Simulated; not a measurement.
# CClH3, a composed functional: a self-consistent calculation at fixed positions

Program: an electronic-structure code (development build), plane waves with its own PAW datasets. The system is an isolated atom, molecule or cluster in a periodic box.

## Input

Lengths are in Å, energies in eV and positions fractional. Keys for the starting density, mixing and convergence are left out.

```yaml
crystal:
  lattice:
    - [11.319143, 0.0, 0.0]
    - [0.0, 11.923513, 0.0]
    - [0.0, 0.0, 11.500862]
  atoms:
    - { symbol: C, position: [0.477503057, 0.445090656, 0.506407303] }
    - { symbol: Cl, position: [0.471346044, 0.591729061, 0.505470244] }
    - { symbol: H, position: [0.569929997, 0.417300873, 0.512124078] }
    - { symbol: H, position: [0.442262567, 0.409691542, 0.423274717] }
    - { symbol: H, position: [0.430070003, 0.408270939, 0.576725283] }
kpoints:
  mp_grid: { grid: [1, 1, 1], shift: [0, 0, 0] }
magnetization:
  spin_polarized: false
scf:
  occupations: { method: fermi_dirac }
hamiltonian:
  pseudopotentials: { kind: paw }
  xc:
    exchange: pbe
    correlation: pbe
    exx: [{ coeff: 0.38, omega: 0.713 }, { coeff: 0.101 }]
basis:
  ecutwfc: 420
```

## Result

- Free energy: -1380.1637 eV per cell, -276.0327 eV per atom (its zero depends on the PAW datasets)
- Valence electrons: 14
- k-points at the start of the run: 1
- Spin: not polarised

Electrons near each atom are the smooth valence density's integral over a sphere (radii in Å: C 1.06, Cl 1.28, H 0.66). The spheres may overlap, only waves up to 11 Å⁻¹ are summed, and the values aren't ionic charges.

| Atom | Electrons |
|---|---|
| C 1 | 4.51 |
| Cl 2 | 6.38 |
| H 3 | 0.87 |
| H 4 | 0.85 |
| H 5 | 0.91 |

Long-wave Fourier components of the smooth valence density, as its integral over the cell times exp(-iG·r), in electrons:

| h k l | d, Å | Re | Im |
|---|---|---|---|
| 0 1 0 | 11.924 | -11.7 | 0.99 |
| 0 0 1 | 11.501 | -13.2 | 0.46 |
| 1 0 0 | 11.319 | -13.0 | -2.08 |
| 0 1 1 | 8.278 | 11.0 | -1.37 |
| 0 1 -1 | 8.278 | 11.1 | -0.60 |
| 1 1 0 | 8.209 | 11.2 | 0.78 |
| 1 -1 0 | 8.209 | 10.6 | 2.67 |
| 1 0 1 | 8.067 | 12.3 | 1.50 |
| 1 0 -1 | 8.067 | 12.2 | 2.33 |
| 1 1 1 | 6.682 | -10.6 | -0.29 |
| 1 1 -1 | 6.682 | -10.6 | -1.02 |
| 1 -1 1 | 6.682 | -10.1 | -2.19 |
| 1 -1 -1 | 6.682 | -9.92 | -2.86 |
| 0 2 0 | 5.962 | 6.23 | -1.00 |

This state isn't known to be the ground state.
